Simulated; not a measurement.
# CaMg2As2, r2SCAN: a self-consistent calculation at fixed positions

Program: an electronic-structure code (development build), plane waves with its own PAW datasets. The cell matches entry 7221199 of the Crystallography Open Database, at 1.009 times its volume per atom.

## Input

Lengths are in Å, energies in eV and positions fractional. Keys for the starting density, mixing and convergence are left out.

```yaml
crystal:
  lattice:
    - [2.176804, 3.770335, 0.0]
    - [-2.176804, 3.770335, 0.0]
    - [0.0, 0.0, 7.152357]
  atoms:
    - { symbol: Ca, position: [0.0, 0.0, 0.0] }
    - { symbol: Mg, position: [0.3333, 0.3334, 0.6342] }
    - { symbol: Mg, position: [0.6667, 0.6666, 0.3658] }
    - { symbol: As, position: [0.3333, 0.3334, 0.2507] }
    - { symbol: As, position: [0.6667, 0.6666, 0.7493] }
kpoints:
  mp_grid: { grid: [5, 5, 3], shift: [0.0, 0.0, 0.0] }
magnetization:
  spin_polarized: false
scf:
  occupations: { method: fermi_dirac }
  lower_state_search: "off"
hamiltonian:
  pseudopotentials: { kind: paw }
  xc: r2scan
basis:
  ecutwfc: 500
```

## Result

- Free energy: -15409.3176 eV per cell, -3081.8635 eV per atom (its zero depends on the PAW datasets)
- Energy extrapolated to zero smearing: -15409.3176 eV per cell
- Valence electrons: 60
- k-points at the start of the run: 24
- Spin: not polarised

Electrons near each atom are the smooth valence density's integral over a sphere (radii in Å: Ca 1.40, Mg 1.40, As 1.40). The spheres may overlap, only waves up to 11 Å⁻¹ are summed, and the values aren't ionic charges.

| Atom | Electrons |
|---|---|
| Ca 1 | 8.37 |
| Mg 2 | 8.98 |
| Mg 3 | 8.98 |
| As 4 | 14.26 |
| As 5 | 14.26 |

Long-wave Fourier components of the smooth valence density, as its integral over the cell times exp(-iG·r), in electrons:

| h k l | d, Å | Re | Im |
|---|---|---|---|
| 0 0 1 | 7.152 | -3.61 | 0.00 |
| 0 1 0 | 3.770 | -12.8 | 0.00 |
| 1 0 0 | 3.770 | -12.8 | 0.00 |
| 1 1 0 | 3.770 | -12.8 | 0.00 |
| 0 0 2 | 3.576 | -18.0 | 0.00 |
| 0 1 1 | 3.335 | 1.76 | 0.00 |
| 0 1 -1 | 3.335 | 20.3 | 0.00 |
| 1 0 1 | 3.335 | 1.75 | 0.00 |
| 1 0 -1 | 3.335 | 20.3 | 0.00 |
| 1 1 1 | 3.335 | 20.3 | 0.00 |
| 1 1 -1 | 3.335 | 1.75 | 0.00 |
| 0 1 2 | 2.595 | 3.50 | 0.00 |
| 0 1 -2 | 2.595 | 26.0 | 0.00 |
| 1 0 2 | 2.595 | 3.48 | 0.00 |

This state isn't known to be the ground state.
